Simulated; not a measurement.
# PdNiO2, r2SCAN: a self-consistent calculation at fixed positions

Program: an electronic-structure code (development build), plane waves with its own PAW datasets. The cell is a known structure type with other elements put in, then strained and with its atoms displaced. It was generated, and needn't be a real material.

## Input

Lengths are in Å, energies in eV and positions fractional. Keys for the starting density, mixing and convergence are left out.

```yaml
crystal:
  lattice:
    - [1.468598, 2.410724, -0.021151]
    - [-1.472015, 2.412698, 0.07]
    - [-0.189814, -1.548725, 5.885052]
  atoms:
    - { symbol: Pd, position: [0.991596, 0.129665, 0.028484], spin: 1.0 }
    - { symbol: Ni, position: [0.488951, 0.559592, 0.515447], spin: 2.0 }
    - { symbol: O, position: [0.092804, 0.100197, 0.330476] }
    - { symbol: O, position: [0.902883, 0.836781, 0.649342] }
kpoints:
  mp_grid: { grid: [7, 7, 3], shift: [0.0, 0.5, 0.5] }
magnetization:
  spin_polarized: true
scf:
  occupations: { method: fermi_dirac }
hamiltonian:
  pseudopotentials: { kind: paw }
  xc: r2scan
basis:
  ecutwfc: 500
```

## Result

- Free energy: -13964.8260 eV per cell, -3491.2065 eV per atom (its zero depends on the PAW datasets)
- Energy extrapolated to zero smearing: -13964.7997 eV per cell
- Valence electrons: 48
- k-points at the start of the run: 74
- Spin: collinear
- Total spin moment of the cell: about 1.0 μB

Electrons near each atom are the smooth valence density's integral over a sphere (radii in Å: Pd 1.40, Ni 1.38, O 0.95). The spheres may overlap, only waves up to 11 Å⁻¹ are summed, and the values aren't ionic charges. The spin moments are the program's own, from other spheres that don't overlap.

| Atom | Electrons | Spin moment, μB |
|---|---|---|
| Pd 1 | 17.56 | 0.02 |
| Ni 2 | 19.21 | 0.83 |
| O 3 | 5.83 | -0.02 |
| O 4 | 5.85 | 0.06 |

Long-wave Fourier components of the smooth valence density, as its integral over the cell times exp(-iG·r), in electrons:

| h k l | d, Å | Re | Im |
|---|---|---|---|
| 0 0 1 | 5.892 | -6.71 | -1.61 |
| 0 0 2 | 2.946 | 20.2 | -7.09 |
| 0 1 0 | 2.506 | 0.47 | -1.57 |
| 1 0 0 | 2.468 | 3.84 | -0.23 |
| 1 0 -1 | 2.440 | 21.3 | 4.14 |
| 1 1 -1 | 2.383 | 1.66 | -1.84 |
| 0 1 -1 | 2.373 | 20.7 | -8.45 |
| 1 1 0 | 2.338 | 18.8 | -9.49 |
| 0 1 1 | 2.244 | 8.20 | -14.2 |
| 1 0 1 | 2.141 | 13.1 | -1.81 |
| 1 1 -2 | 2.099 | 12.0 | -4.87 |
| 1 0 -2 | 2.089 | -8.63 | 0.99 |
| 1 1 1 | 2.011 | -10.6 | -3.45 |
| 0 1 -2 | 1.986 | -9.25 | -1.80 |

This state isn't known to be the ground state.
